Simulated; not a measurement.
# Rh2CB2Ce, r2SCAN: a self-consistent calculation at fixed positions

Program: an electronic-structure code (development build), plane waves with its own PAW datasets. The cell is a known structure type with other elements put in, at an estimated volume. It was generated, and needn't be a real material.

## Input

Lengths are in Å, energies in eV and positions fractional. Keys for the starting density, mixing and convergence are left out.

```yaml
crystal:
  lattice:
    - [0.0, 3.83573, 0.0]
    - [3.83573, 0.0, 0.0]
    - [1.917865, 1.917865, -5.160646]
  atoms:
    - { symbol: Rh, position: [0.75, 0.25, 0.5] }
    - { symbol: Rh, position: [0.25, 0.75, 0.5] }
    - { symbol: C, position: [0.0, 0.0, 0.0] }
    - { symbol: B, position: [0.145, 0.145, 0.71] }
    - { symbol: B, position: [0.855, 0.855, 0.29] }
    - { symbol: Ce, position: [0.5, 0.5, 0.0] }
kpoints:
  mp_grid: { grid: [5, 5, 4], shift: [0.5, 0.5, 0.0] }
magnetization:
  spin_polarized: false
scf:
  occupations: { method: fermi_dirac }
  lower_state_search: standard
hamiltonian:
  pseudopotentials: { kind: paw }
  xc: r2scan
basis:
  ecutwfc: 500
```

## Result

- Free energy: -19989.1810 eV per cell, -3331.5302 eV per atom (its zero depends on the PAW datasets)
- Energy extrapolated to zero smearing: -19989.1110 eV per cell
- Valence electrons: 56
- k-points at the start of the run: 33
- Spin: not polarised

Electrons near each atom are the smooth valence density's integral over a sphere (radii in Å: Rh 1.40, C 1.06, B 1.15, Ce 1.40). The spheres may overlap, only waves up to 11 Å⁻¹ are summed, and the values aren't ionic charges.

| Atom | Electrons |
|---|---|
| Rh 1 | 16.67 |
| Rh 2 | 16.67 |
| C 3 | 4.21 |
| B 4 | 3.41 |
| B 5 | 3.41 |
| Ce 6 | 9.29 |

Long-wave Fourier components of the smooth valence density, as its integral over the cell times exp(-iG·r), in electrons:

| h k l | d, Å | Re | Im |
|---|---|---|---|
| 0 0 1 | 5.161 | -18.3 | 0.00 |
| 0 1 0 | 3.595 | -0.93 | 0.00 |
| 0 1 1 | 3.595 | -0.94 | 0.00 |
| 1 0 0 | 3.595 | -0.93 | 0.00 |
| 1 0 1 | 3.595 | -0.94 | 0.00 |
| 1 1 1 | 2.712 | -11.3 | 0.00 |
| 1 -1 0 | 2.712 | -11.3 | 0.00 |
| 0 0 2 | 2.580 | 22.1 | 0.00 |
| 0 1 2 | 2.561 | -3.13 | 0.00 |
| 0 1 -1 | 2.561 | -3.13 | 0.00 |
| 1 0 2 | 2.561 | -3.13 | 0.00 |
| 1 0 -1 | 2.561 | -3.13 | 0.00 |
| 1 1 0 | 2.401 | 21.3 | 0.00 |
| 1 1 2 | 2.401 | 21.3 | 0.00 |

This state isn't known to be the ground state.
